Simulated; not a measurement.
# Ag2Sb2Li4, PBE: a self-consistent calculation at fixed positions

Program: an electronic-structure code (development build), plane waves with its own PAW datasets. The cell is strained, with displaced atoms. It was generated, and needn't be a real material.

## Input

Lengths are in Å, energies in eV and positions fractional. Keys for the starting density, mixing and convergence are left out.

```yaml
crystal:
  lattice:
    - [-3.246671, 6.593729, 3.435618]
    - [3.27796, 0.045161, 3.376586]
    - [3.368737, 3.380706, -0.045616]
  atoms:
    - { symbol: Ag, position: [0.432753, 0.180934, 0.628819] }
    - { symbol: Ag, position: [0.89626, 0.72212, 0.749781] }
    - { symbol: Sb, position: [0.974276, 0.948346, 0.02415] }
    - { symbol: Sb, position: [0.47627, 0.441033, 0.992709] }
    - { symbol: Li, position: [0.114163, 0.412843, 0.283426] }
    - { symbol: Li, position: [0.660322, 0.931517, 0.221777] }
    - { symbol: Li, position: [0.265543, 0.69832, 0.606871] }
    - { symbol: Li, position: [0.731003, 0.235813, 0.4671] }
kpoints:
  mp_grid: { grid: [3, 5, 5], shift: [0.0, 0.5, 0.0] }
magnetization:
  spin_polarized: false
scf:
  occupations: { method: fermi_dirac }
  lower_state_search: "off"
hamiltonian:
  pseudopotentials: { kind: paw }
  xc: pbe
basis:
  ecutwfc: 420
```

## Result

- Free energy: -28970.0962 eV per cell, -3621.2620 eV per atom (its zero depends on the PAW datasets)
- Energy extrapolated to zero smearing: -28970.0941 eV per cell
- Valence electrons: 80
- k-points at the start of the run: 38
- Spin: not polarised

Electrons near each atom are the smooth valence density's integral over a sphere (radii in Å: Ag 1.40, Sb 1.40, Li 1.40). The spheres may overlap, only waves up to 11 Å⁻¹ are summed, and the values aren't ionic charges.

| Atom | Electrons |
|---|---|
| Ag 1 | 18.20 |
| Ag 2 | 18.29 |
| Sb 3 | 13.43 |
| Sb 4 | 13.25 |
| Li 5 | 2.70 |
| Li 6 | 2.87 |
| Li 7 | 2.64 |
| Li 8 | 2.82 |

Long-wave Fourier components of the smooth valence density, as the integral over the cell of the density times exp(-iG·r), in electrons:

| h k l | d, Å | Re | Im |
|---|---|---|---|
| 1 0 0 | 7.699 | -2.08 | 4.17 |
| 1 0 1 | 4.068 | 7.10 | 3.86 |
| 0 1 0 | 4.063 | 3.54 | 0.34 |
| 0 1 1 | 4.018 | -9.28 | 9.08 |
| 0 0 1 | 3.947 | 7.60 | 21.1 |
| 1 1 1 | 3.877 | 7.80 | -12.3 |
| 2 0 0 | 3.850 | 29.2 | 27.5 |
| 1 -1 0 | 3.805 | 22.4 | -26.7 |
| 1 1 0 | 3.413 | -2.96 | 30.1 |
| 2 0 1 | 3.326 | -8.81 | 8.02 |
| 1 -1 -1 | 3.314 | -2.54 | -0.13 |
| 1 0 -1 | 3.135 | 9.82 | 4.45 |
| 2 1 1 | 3.088 | -4.12 | -2.42 |
| 2 -1 0 | 2.998 | 6.89 | 7.07 |

This state isn't known to be the ground state.
